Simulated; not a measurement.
# COH4, PBE: a self-consistent calculation at fixed positions

Program: an electronic-structure code (development build), plane waves with its own PAW datasets. The system is an isolated atom, molecule or cluster in a periodic box.

## Input

Lengths are in Å, energies in eV and positions fractional. Keys for the starting density, mixing and convergence are left out.

```yaml
crystal:
  lattice:
    - [10.459391, 0.0, 0.0]
    - [0.0, 10.556811, 0.0]
    - [0.0, 0.0, 9.717499]
  atoms:
    - { symbol: C, position: [0.523865146, 0.485290152, 0.533511427] }
    - { symbol: O, position: [0.40869488, 0.545468064, 0.577043529] }
    - { symbol: H, position: [0.607044146, 0.534830777, 0.571992818] }
    - { symbol: H, position: [0.527101443, 0.483679557, 0.422956471] }
    - { symbol: H, position: [0.526074698, 0.389329596, 0.571505541] }
    - { symbol: H, position: [0.392955854, 0.610670404, 0.507977672] }
kpoints:
  mp_grid: { grid: [1, 1, 1], shift: [0.0, 0.0, 0.0] }
magnetization:
  spin_polarized: false
scf:
  occupations: { method: methfessel_paxton, width: 0.0102 }
  lower_state_search: "off"
hamiltonian:
  pseudopotentials: { kind: paw }
  xc: pbe
basis:
  ecutwfc: 420
```

## Result

- Free energy: -881.8398 eV per cell, -146.9733 eV per atom (its zero depends on the PAW datasets)
- Energy extrapolated to zero smearing: -881.8398 eV per cell
- Valence electrons: 14
- k-points at the start of the run: 1
- Spin: not polarised

Electrons near each atom are the smooth valence density's integral over a sphere (radii in Å: C 1.06, O 0.95, H 0.66). The spheres may overlap, only waves up to 11 Å⁻¹ are summed, and the values aren't ionic charges.

| Atom | Electrons |
|---|---|
| C 1 | 4.79 |
| O 2 | 5.94 |
| H 3 | 0.90 |
| H 4 | 0.91 |
| H 5 | 0.90 |
| H 6 | 1.04 |

Long-wave Fourier components of the smooth valence density, as its integral over the cell times exp(-iG·r), in electrons:

| h k l | d, Å | Re | Im |
|---|---|---|---|
| 0 1 0 | 10.557 | -12.8 | 1.36 |
| 1 0 0 | 10.459 | -12.1 | -2.36 |
| 0 0 1 | 9.717 | -12.3 | 4.09 |
| 1 1 0 | 7.430 | 12.3 | 1.18 |
| 1 -1 0 | 7.430 | 9.83 | 3.06 |
| 0 1 1 | 7.150 | 10.7 | -4.89 |
| 0 1 -1 | 7.150 | 12.0 | 2.56 |
| 1 0 1 | 7.119 | 11.9 | -1.39 |
| 1 0 -1 | 7.119 | 9.41 | 5.39 |
| 1 1 1 | 5.902 | -11.5 | 2.53 |
| 1 1 -1 | 5.902 | -10.2 | -4.51 |
| 1 -1 1 | 5.902 | -10.3 | 0.06 |
| 1 -1 -1 | 5.902 | -7.07 | -5.22 |
| 0 2 0 | 5.278 | 9.92 | -2.44 |

This state isn't known to be the ground state.
